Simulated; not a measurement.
# Be3Pd3, a composed functional: a self-consistent calculation at fixed positions

Program: an electronic-structure code (development build), plane waves with its own PAW datasets. The cell is a slab in vacuum. It was generated, and needn't be a real material.

## Input

Lengths are in Å, energies in eV and positions fractional. Keys for the starting density, mixing and convergence are left out.

```yaml
crystal:
  lattice:
    - [2.869363, 0.0, 0.0]
    - [0.147201, -2.913219, 0.0]
    - [0.0, 0.0, 23.98033278]
  atoms:
    - { symbol: Be, position: [0.911255, 0.982683, 0.41315371] }
    - { symbol: Be, position: [0.835524, 0.005461, 0.51851406] }
    - { symbol: Be, position: [0.850406, 0.018672, 0.64554287] }
    - { symbol: Pd, position: [0.512225, 0.525854, 0.35445713] }
    - { symbol: Pd, position: [0.330013, 0.498727, 0.46639577] }
    - { symbol: Pd, position: [0.387779, 0.547714, 0.59615183] }
kpoints:
  mp_grid: { grid: [6, 6, 1], shift: [0.5, 0.5, 0.0] }
magnetization:
  spin_polarized: false
scf:
  occupations: { method: fermi_dirac }
  lower_state_search: "off"
hamiltonian:
  pseudopotentials: { kind: paw }
  xc: { exchange: r2scan, correlation: pbesol }
efield:
  axis: 3
  dipole_correction: true
basis:
  ecutwfc: 500
```

## Result

- Free energy: -21263.5579 eV per cell, -3543.9263 eV per atom (its zero depends on the PAW datasets)
- Energy extrapolated to zero smearing: -21263.5106 eV per cell
- Valence electrons: 60
- k-points at the start of the run: 18
- Spin: not polarised

Electrons near each atom are the smooth valence density's integral over a sphere (radii in Å: Be 1.31, Pd 1.40). The spheres may overlap, only waves up to 11 Å⁻¹ are summed, and the values aren't ionic charges.

| Atom | Electrons |
|---|---|
| Be 1 | 2.23 |
| Be 2 | 1.90 |
| Be 3 | 1.77 |
| Pd 4 | 17.29 |
| Pd 5 | 17.63 |
| Pd 6 | 17.42 |

Long-wave Fourier components of the smooth valence density, as its integral over the cell times exp(-iG·r), in electrons:

| h k l | d, Å | Re | Im |
|---|---|---|---|
| 0 0 1 | 23.980 | -47.9 | -7.00 |
| 0 0 2 | 11.990 | 19.9 | 7.15 |
| 0 0 3 | 7.993 | 6.06 | -0.58 |
| 0 0 4 | 5.995 | -16.2 | -5.30 |
| 0 0 5 | 4.796 | 10.0 | 2.59 |
| 0 0 6 | 3.997 | 2.00 | 9.78 |
| 0 0 7 | 3.426 | -8.82 | -24.5 |
| 0 0 8 | 2.998 | 6.76 | 31.8 |
| 0 1 0 | 2.913 | -32.2 | 5.16 |
| 0 1 1 | 2.892 | 25.3 | 1.28 |
| 0 1 -1 | 2.892 | 26.1 | -8.92 |
| 1 0 0 | 2.866 | -24.3 | -15.3 |
| 1 0 1 | 2.845 | 21.0 | 19.2 |
| 1 0 -1 | 2.845 | 15.7 | 9.18 |

This state isn't known to be the ground state.
